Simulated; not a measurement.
# Rb2S8Ce2Si2, PBE: a self-consistent calculation at fixed positions

Program: an electronic-structure code (development build), plane waves with its own PAW datasets. The cell is a known structure type with other elements put in, then strained and with its atoms displaced. It was generated, and needn't be a real material.

## Input

Lengths are in Å, energies in eV and positions fractional. Keys for the starting density, mixing and convergence are left out.

```yaml
crystal:
  lattice:
    - [6.637419, 0.026689, -0.014614]
    - [0.026978, 6.750484, 0.079217]
    - [-2.679486, 0.088757, 8.40819]
  atoms:
    - { symbol: Rb, position: [0.736012, 0.25085, 0.928644] }
    - { symbol: Rb, position: [0.294339, 0.759148, 0.064243] }
    - { symbol: S, position: [0.017884, 0.973535, 0.267685] }
    - { symbol: S, position: [0.016787, 0.477462, 0.728352] }
    - { symbol: S, position: [0.011458, 0.003053, 0.719402] }
    - { symbol: S, position: [0.035666, 0.472069, 0.299047] }
    - { symbol: Ce, position: [0.759872, 0.235799, 0.435714] }
    - { symbol: Ce, position: [0.238319, 0.749923, 0.544175] }
    - { symbol: Si, position: [0.238115, 0.228672, 0.289401] }
    - { symbol: Si, position: [0.805556, 0.766801, 0.7037] }
    - { symbol: S, position: [0.444069, 0.25277, 0.14109] }
    - { symbol: S, position: [0.570211, 0.744576, 0.825594] }
    - { symbol: S, position: [0.40247, 0.257999, 0.551596] }
    - { symbol: S, position: [0.605318, 0.755371, 0.451337] }
kpoints:
  mp_grid: { grid: [3, 3, 2], shift: [0.5, 0.0, 0.5] }
magnetization:
  spin_polarized: false
scf:
  occupations: { method: fermi_dirac }
  lower_state_search: "off"
hamiltonian:
  pseudopotentials: { kind: paw }
  xc: pbe
basis:
  ecutwfc: 420
```

## Result

- Free energy: -28192.2567 eV per cell, -2013.7326 eV per atom (its zero depends on the PAW datasets)
- Energy extrapolated to zero smearing: -28191.9170 eV per cell
- Valence electrons: 98
- k-points at the start of the run: 9
- Spin: not polarised

Electrons near each atom are the smooth valence density's integral over a sphere (radii in Å: Rb 1.40, S 1.32, Ce 1.40, Si 1.40). The spheres may overlap, only waves up to 11 Å⁻¹ are summed, and the values aren't ionic charges.

| Atom | Electrons |
|---|---|
| Rb 1 | 7.47 |
| Rb 2 | 7.46 |
| S 3 | 5.37 |
| S 4 | 5.27 |
| S 5 | 5.46 |
| S 6 | 5.46 |
| Ce 7 | 9.24 |
| Ce 8 | 9.27 |
| Si 9 | 3.82 |
| Si 10 | 3.82 |
| S 11 | 5.40 |
| S 12 | 5.42 |
| S 13 | 5.34 |
| S 14 | 5.38 |

Long-wave Fourier components of the smooth valence density, as its integral over the cell times exp(-iG·r), in electrons:

| h k l | d, Å | Re | Im |
|---|---|---|---|
| 0 0 1 | 8.400 | -15.3 | -0.04 |
| 0 1 0 | 6.749 | 1.59 | -0.81 |
| 1 0 0 | 6.319 | 2.38 | -1.86 |
| 1 0 -1 | 6.010 | 2.25 | -0.24 |
| 0 1 1 | 5.323 | -9.08 | -1.92 |
| 0 1 -1 | 5.202 | 8.99 | 0.03 |
| 1 1 0 | 4.647 | 14.8 | 0.09 |
| 1 -1 0 | 4.579 | -14.0 | 1.98 |
| 1 -1 -1 | 4.494 | 2.42 | -1.79 |
| 1 1 -1 | 4.482 | -1.58 | -0.93 |
| 1 0 1 | 4.439 | -9.70 | 1.22 |
| 0 0 2 | 4.200 | 3.62 | 1.37 |
| 1 0 -2 | 4.128 | 1.98 | -1.85 |
| 1 1 1 | 3.748 | 4.19 | -2.32 |

This state isn't known to be the ground state.
